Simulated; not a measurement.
# Co4Pr4Al2, PBE: a self-consistent calculation at fixed positions

Program: an electronic-structure code (development build), plane waves with its own PAW datasets. The cell is strained, with displaced atoms. It was generated, and needn't be a real material.

## Input

Lengths are in Å, energies in eV and positions fractional. Keys for the starting density, mixing and convergence are left out.

```yaml
crystal:
  lattice:
    - [4.928637, 2.72055, 0.02604]
    - [4.958341, -2.771363, -0.018469]
    - [1.9131, -0.069625, -7.527127]
  atoms:
    - { symbol: Co, position: [0.294354, 0.998788, 0.998085] }
    - { symbol: Co, position: [0.02087, 0.689034, 0.518967] }
    - { symbol: Co, position: [0.680647, 0.016823, 0.998456] }
    - { symbol: Co, position: [0.002026, 0.282864, 0.52237] }
    - { symbol: Pr, position: [0.480996, 0.20627, 0.664929] }
    - { symbol: Pr, position: [0.727249, 0.558485, 0.862707] }
    - { symbol: Pr, position: [0.498102, 0.805601, 0.383777] }
    - { symbol: Pr, position: [0.191502, 0.57401, 0.120872] }
    - { symbol: Al, position: [0.103835, 0.871606, 0.713322] }
    - { symbol: Al, position: [0.826292, 0.137807, 0.253105] }
kpoints:
  mp_grid: { grid: [4, 4, 3], shift: [0.0, 0.0, 0.5] }
magnetization:
  spin_polarized: true
scf:
  occupations: { method: fermi_dirac }
hamiltonian:
  pseudopotentials: { kind: paw }
  xc: pbe
basis:
  ecutwfc: 420
```

## Result

- Free energy: -49319.5347 eV per cell, -4931.9535 eV per atom (its zero depends on the PAW datasets)
- Energy extrapolated to zero smearing: -49319.0645 eV per cell
- Valence electrons: 126
- k-points at the start of the run: 26
- Spin: collinear
- Total spin moment of the cell: about 7.2 μB

Electrons near each atom are the smooth valence density's integral over a sphere (radii in Å: Co 1.39, Pr 1.40, Al 1.40). The spheres may overlap, only waves up to 11 Å⁻¹ are summed, and the values aren't ionic charges. The spin moments are the program's own, from other spheres that don't overlap.

| Atom | Electrons | Spin moment, μB |
|---|---|---|
| Co 1 | 16.74 | -0.71 |
| Co 2 | 16.76 | -0.45 |
| Co 3 | 16.74 | -0.65 |
| Co 4 | 16.66 | -0.64 |
| Pr 5 | 10.58 | 1.99 |
| Pr 6 | 10.59 | 1.99 |
| Pr 7 | 10.50 | 2.07 |
| Pr 8 | 10.54 | 2.03 |
| Al 9 | 2.37 | 0.01 |
| Al 10 | 2.01 | 0.02 |

Long-wave Fourier components of the smooth valence density, as the integral over the cell of the density times exp(-iG·r), in electrons:

| h k l | d, Å | Re | Im |
|---|---|---|---|
| 0 0 1 | 7.528 | 1.02 | 7.46 |
| 1 1 0 | 4.792 | -20.2 | 0.27 |
| 0 1 0 | 4.777 | 12.5 | 4.86 |
| 1 0 0 | 4.752 | 5.47 | -3.20 |
| 1 1 1 | 4.584 | 1.44 | -1.50 |
| 0 1 1 | 4.308 | 34.3 | 0.59 |
| 1 0 1 | 4.229 | -35.8 | 1.40 |
| 1 0 -1 | 3.836 | -19.3 | 1.87 |
| 0 1 -1 | 3.806 | 13.6 | 3.14 |
| 0 0 2 | 3.764 | 49.3 | -6.29 |
| 1 1 -1 | 3.656 | 0.20 | 5.48 |
| 1 1 2 | 3.392 | 9.75 | -3.77 |
| 0 1 2 | 3.174 | 7.19 | 4.30 |
| 1 0 2 | 3.119 | 5.00 | -14.3 |

This state isn't known to be the ground state. An open f shell has many self-consistent states, and a run often ends in a higher one.
